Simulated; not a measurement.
# NaH4, a composed functional: a self-consistent calculation at fixed positions

Program: an electronic-structure code (development build), plane waves with its own PAW datasets. The system is an isolated atom, molecule or cluster in a periodic box.

## Input

Lengths are in Å, energies in eV and positions fractional. Keys for the starting density, mixing and convergence are left out.

```yaml
crystal:
  lattice:
    - [11.903882, 0.0, 0.0]
    - [0.0, 12.32971, 0.0]
    - [0.0, 0.0, 12.39315]
  atoms:
    - { symbol: Na, position: [0.484857389, 0.521970004, 0.491078225], spin: 1.0 }
    - { symbol: H, position: [0.391130531, 0.573356901, 0.384007377] }
    - { symbol: H, position: [0.416088147, 0.529676758, 0.615992623] }
    - { symbol: H, position: [0.608869469, 0.612650154, 0.488113599] }
    - { symbol: H, position: [0.533232276, 0.387349846, 0.457159339] }
kpoints:
  mp_grid: { grid: [1, 1, 1], shift: [0, 0, 0] }
magnetization:
  spin_polarized: true
scf:
  occupations: { method: fermi_dirac }
hamiltonian:
  pseudopotentials: { kind: paw }
  xc:
    exchange: pbe
    correlation: pbe
    exx: [{ coeff: 0.165, omega: 0.954 }, { coeff: 0.099 }]
basis:
  ecutwfc: 420
```

## Result

- Free energy: -1541.7914 eV per cell, -308.3583 eV per atom (its zero depends on the PAW datasets)
- Energy extrapolated to zero smearing: -1541.7914 eV per cell
- Valence electrons: 13
- k-points at the start of the run: 1
- Spin: collinear
- Total spin moment of the cell: about 3.0 μB

Electrons near each atom are the smooth valence density's integral over a sphere (radii in Å: Na 1.40, H 0.66). The spheres may overlap, only waves up to 11 Å⁻¹ are summed, and the values aren't ionic charges. The spin moments are the program's own, from other spheres that don't overlap.

| Atom | Electrons | Spin moment, μB |
|---|---|---|
| Na 1 | 8.63 | 0.04 |
| H 2 | 0.51 | 0.49 |
| H 3 | 0.52 | 0.46 |
| H 4 | 0.51 | 0.50 |
| H 5 | 0.51 | 0.48 |

Long-wave Fourier components of the smooth valence density, as its integral over the cell times exp(-iG·r), in electrons:

| h k l | d, Å | Re | Im |
|---|---|---|---|
| 0 0 1 | 12.393 | -12.1 | -0.83 |
| 0 1 0 | 12.330 | -12.0 | 1.83 |
| 1 0 0 | 11.904 | -12.0 | -1.12 |
| 0 1 1 | 8.741 | 11.3 | -0.98 |
| 0 1 -1 | 8.741 | 11.0 | -2.30 |
| 1 0 1 | 8.585 | 11.2 | 1.53 |
| 1 0 -1 | 8.585 | 11.2 | 0.09 |
| 1 1 0 | 8.564 | 11.3 | -0.30 |
| 1 -1 0 | 8.564 | 10.9 | 2.72 |
| 1 1 1 | 7.045 | -10.6 | -0.26 |
| 1 1 -1 | 7.045 | -10.5 | 1.16 |
| 1 -1 1 | 7.045 | -10.2 | -2.75 |
| 1 -1 -1 | 7.045 | -10.4 | -1.85 |
| 0 0 2 | 6.197 | 9.92 | 1.52 |

This state isn't known to be the ground state.
